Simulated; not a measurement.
# Eu2Cr2O8, a composed functional: a self-consistent calculation at fixed positions

Program: an electronic-structure code (development build), plane waves with its own PAW datasets. The cell is disordered. It was generated, and needn't be a real material.

## Input

Lengths are in Å, energies in eV and positions fractional. Keys for the starting density, mixing and convergence are left out.

```yaml
crystal:
  lattice:
    - [5.32636, 0.584962, -1.045518]
    - [0.078291, 5.378724, 0.826261]
    - [-0.778092, -0.938604, 5.836763]
  atoms:
    - { symbol: Eu, position: [0.252491, 0.808077, 0.877578] }
    - { symbol: Eu, position: [0.796962, 0.36869, 0.767975] }
    - { symbol: Cr, position: [0.651696, 0.157993, 0.235002] }
    - { symbol: Cr, position: [0.761218, 0.637374, 0.295887] }
    - { symbol: O, position: [0.782989, 0.928302, 0.571359] }
    - { symbol: O, position: [0.685572, 0.917223, 0.82444] }
    - { symbol: O, position: [0.925372, 0.904205, 0.110726] }
    - { symbol: O, position: [0.166424, 0.613123, 0.26549] }
    - { symbol: O, position: [0.171664, 0.917992, 0.393507] }
    - { symbol: O, position: [0.264313, 0.381051, 0.089613] }
    - { symbol: O, position: [0.477906, 0.751255, 0.5467] }
    - { symbol: O, position: [0.081083, 0.182158, 0.195314] }
kpoints:
  mp_grid: { grid: [4, 4, 3], shift: [0.0, 0.0, 0.0] }
magnetization:
  spin_polarized: false
scf:
  occupations: { method: tetrahedron }
  lower_state_search: "off"
hamiltonian:
  pseudopotentials: { kind: paw }
  xc: { exchange: { b88: 0.48, slater: 0.52 }, correlation: pbe }
basis:
  ecutwfc: 420
```

## Result

- Free energy: -28376.5334 eV per cell, -2364.7111 eV per atom (its zero depends on the PAW datasets)
- Valence electrons: 110
- k-points at the start of the run: 26
- Spin: not polarised

Electrons near each atom are the smooth valence density's integral over a sphere (radii in Å: Eu 1.40, Cr 1.40, O 0.95). The spheres may overlap, only waves up to 11 Å⁻¹ are summed, and the values aren't ionic charges.

| Atom | Electrons |
|---|---|
| Eu 1 | 14.66 |
| Eu 2 | 14.68 |
| Cr 3 | 12.99 |
| Cr 4 | 12.99 |
| O 5 | 5.46 |
| O 6 | 5.42 |
| O 7 | 5.47 |
| O 8 | 5.37 |
| O 9 | 5.38 |
| O 10 | 5.42 |
| O 11 | 5.39 |
| O 12 | 5.39 |

Long-wave Fourier components of the smooth valence density, as the integral over the cell of the density times exp(-iG·r), in electrons:

| h k l | d, Å | Re | Im |
|---|---|---|---|
| 0 0 1 | 5.624 | 7.32 | -12.0 |
| 0 1 0 | 5.418 | 7.22 | 13.0 |
| 1 0 0 | 5.128 | 5.41 | 15.6 |
| 1 0 -1 | 4.632 | 5.16 | -6.83 |
| 0 1 1 | 3.947 | -4.11 | -5.99 |
| 1 1 0 | 3.911 | 11.6 | -2.55 |
| 0 1 -1 | 3.859 | 4.61 | -6.56 |
| 1 1 -1 | 3.641 | -10.8 | -3.79 |
| 1 -1 0 | 3.562 | -13.1 | -0.65 |
| 1 -1 -1 | 3.412 | -0.20 | 15.4 |
| 1 0 1 | 3.285 | 3.86 | -13.7 |
| 1 0 -2 | 2.906 | -8.43 | -20.1 |
| 1 1 1 | 2.904 | 18.0 | 14.7 |
| 0 0 2 | 2.812 | -24.5 | 6.42 |

This state isn't known to be the ground state. Spin polarisation was switched off, and a magnetic state may lie much lower.
